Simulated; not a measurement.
# Zn4Ca4N6, PBE: a self-consistent calculation at fixed positions

Program: an electronic-structure code (development build), plane waves with its own PAW datasets. The cell is a known structure type with other elements put in, at an estimated volume. It was generated, and needn't be a real material.

## Input

Lengths are in Å, energies in eV and positions fractional. Keys for the starting density, mixing and convergence are left out.

```yaml
crystal:
  lattice:
    - [5.962051, 0.0, 0.0]
    - [0.0, 6.097273, 0.0]
    - [-2.789328, 0.0, 5.346854]
  atoms:
    - { symbol: Zn, position: [0.335, 0.122, 0.073] }
    - { symbol: Zn, position: [0.665, 0.622, 0.427] }
    - { symbol: Zn, position: [0.665, 0.878, 0.927] }
    - { symbol: Zn, position: [0.335, 0.378, 0.573] }
    - { symbol: Ca, position: [0.152, 0.846, 0.411] }
    - { symbol: Ca, position: [0.848, 0.346, 0.089] }
    - { symbol: Ca, position: [0.848, 0.154, 0.589] }
    - { symbol: Ca, position: [0.152, 0.654, 0.911] }
    - { symbol: "N", position: [0.372, 0.425, 0.247] }
    - { symbol: "N", position: [0.628, 0.925, 0.253] }
    - { symbol: "N", position: [0.628, 0.575, 0.753] }
    - { symbol: "N", position: [0.372, 0.075, 0.747] }
    - { symbol: "N", position: [0.0, 0.0, 0.0] }
    - { symbol: "N", position: [0.0, 0.5, 0.5] }
kpoints:
  mp_grid: { grid: [4, 3, 4], shift: [0.0, 0.0, 0.5] }
magnetization:
  spin_polarized: false
scf:
  occupations: { method: fermi_dirac }
  lower_state_search: "off"
hamiltonian:
  pseudopotentials: { kind: paw }
  xc: pbe
basis:
  ecutwfc: 420
```

## Result

- Free energy: -22850.9590 eV per cell, -1632.2114 eV per atom (its zero depends on the PAW datasets)
- Energy extrapolated to zero smearing: -22850.8137 eV per cell
- Valence electrons: 118
- k-points at the start of the run: 16
- Spin: not polarised

Electrons near each atom are the smooth valence density's integral over a sphere (radii in Å: Zn 1.40, Ca 1.40, N 1.02). The spheres may overlap, only waves up to 11 Å⁻¹ are summed, and the values aren't ionic charges.

| Atom | Electrons |
|---|---|
| Zn 1 | 11.87 |
| Zn 2 | 11.87 |
| Zn 3 | 11.87 |
| Zn 4 | 11.87 |
| Ca 5 | 8.65 |
| Ca 6 | 8.65 |
| Ca 7 | 8.65 |
| Ca 8 | 8.65 |
| N 9 | 4.75 |
| N 10 | 4.75 |
| N 11 | 4.75 |
| N 12 | 4.75 |
| N 13 | 4.85 |
| N 14 | 4.85 |

Long-wave Fourier components of the smooth valence density, as its integral over the cell times exp(-iG·r), in electrons:

| h k l | d, Å | Re | Im |
|---|---|---|---|
| 1 0 0 | 5.286 | -6.38 | 0.00 |
| 0 1 1 | 4.020 | 19.6 | 0.00 |
| 0 1 -1 | 4.020 | 19.6 | 0.00 |
| 1 1 0 | 3.994 | -9.78 | 0.00 |
| 1 -1 0 | 3.994 | 9.78 | 0.00 |
| 1 1 -1 | 3.924 | -4.93 | 0.00 |
| 1 -1 -1 | 3.924 | -4.93 | 0.00 |
| 0 2 0 | 3.049 | 8.63 | 0.00 |
| 1 0 -2 | 3.012 | 18.9 | 0.00 |
| 1 1 1 | 2.769 | -15.2 | 0.00 |
| 1 -1 1 | 2.769 | -15.2 | 0.00 |
| 1 1 -2 | 2.700 | -1.38 | 0.00 |
| 1 -1 -2 | 2.700 | 1.38 | 0.00 |
| 2 1 -1 | 2.677 | 8.00 | 0.00 |

This state isn't known to be the ground state.
